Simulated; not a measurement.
# AgBC4N4, a composed functional: a self-consistent calculation at fixed positions

Program: an electronic-structure code (development build), plane waves with its own PAW datasets. The cell is a known structure type with other elements put in, at an estimated volume. It was generated, and needn't be a real material.

## Input

Lengths are in Å, energies in eV and positions fractional. Keys for the starting density, mixing and convergence are left out.

```yaml
crystal:
  lattice:
    - [5.58536, 0.0, 0.0]
    - [0.0, 5.58536, 0.0]
    - [0.0, 0.0, 5.58536]
  atoms:
    - { symbol: Ag, position: [0.5, 0.5, 0.5] }
    - { symbol: B, position: [0.0, 0.0, 0.0] }
    - { symbol: C, position: [0.83125, 0.16875, 0.16875] }
    - { symbol: C, position: [0.16875, 0.16875, 0.83125] }
    - { symbol: C, position: [0.16875, 0.83125, 0.16875] }
    - { symbol: C, position: [0.83125, 0.83125, 0.83125] }
    - { symbol: "N", position: [0.7101, 0.2899, 0.2899] }
    - { symbol: "N", position: [0.2899, 0.2899, 0.7101] }
    - { symbol: "N", position: [0.2899, 0.7101, 0.2899] }
    - { symbol: "N", position: [0.7101, 0.7101, 0.7101] }
kpoints:
  mp_grid: { grid: [3, 3, 3], shift: [0.5, 0.5, 0.5] }
magnetization:
  spin_polarized: false
scf:
  occupations: { method: cold, width: 0.2285 }
  lower_state_search: "off"
hamiltonian:
  pseudopotentials: { kind: paw }
  xc:
    exchange: { pbe: { weight: 1.0, kappa: 0.94, mu: 0.1562 } }
    correlation: lda
basis:
  ecutwfc: 420
```

## Result

- Free energy: -10308.5435 eV per cell, -1030.8543 eV per atom (its zero depends on the PAW datasets)
- Energy extrapolated to zero smearing: -10308.5435 eV per cell
- Valence electrons: 58
- k-points at the start of the run: 4
- Spin: not polarised

Electrons near each atom are the smooth valence density's integral over a sphere (radii in Å: Ag 1.40, B 1.15, C 1.06, N 1.02). The spheres may overlap, only waves up to 11 Å⁻¹ are summed, and the values aren't ionic charges.

| Atom | Electrons |
|---|---|
| Ag 1 | 18.55 |
| B 2 | 3.65 |
| C 3 | 4.67 |
| C 4 | 4.67 |
| C 5 | 4.67 |
| C 6 | 4.67 |
| N 7 | 5.33 |
| N 8 | 5.33 |
| N 9 | 5.33 |
| N 10 | 5.33 |

Long-wave Fourier components of the smooth valence density, as its integral over the cell times exp(-iG·r), in electrons:

| h k l | d, Å | Re | Im |
|---|---|---|---|
| 0 0 1 | 5.585 | -12.3 | 0.00 |
| 0 1 0 | 5.585 | -12.3 | 0.00 |
| 1 0 0 | 5.585 | -12.3 | 0.00 |
| 0 1 1 | 3.949 | 20.3 | 0.00 |
| 0 1 -1 | 3.949 | 20.3 | 0.00 |
| 1 0 1 | 3.949 | 20.3 | 0.00 |
| 1 0 -1 | 3.949 | 20.3 | 0.00 |
| 1 1 0 | 3.949 | 20.3 | 0.00 |
| 1 -1 0 | 3.949 | 20.3 | 0.00 |
| 1 1 1 | 3.225 | -10.8 | -19.3 |
| 1 1 -1 | 3.225 | -10.8 | 19.3 |
| 1 -1 1 | 3.225 | -10.8 | 19.3 |
| 1 -1 -1 | 3.225 | -10.8 | -19.3 |
| 0 0 2 | 2.793 | -2.18 | 0.00 |

This state isn't known to be the ground state.
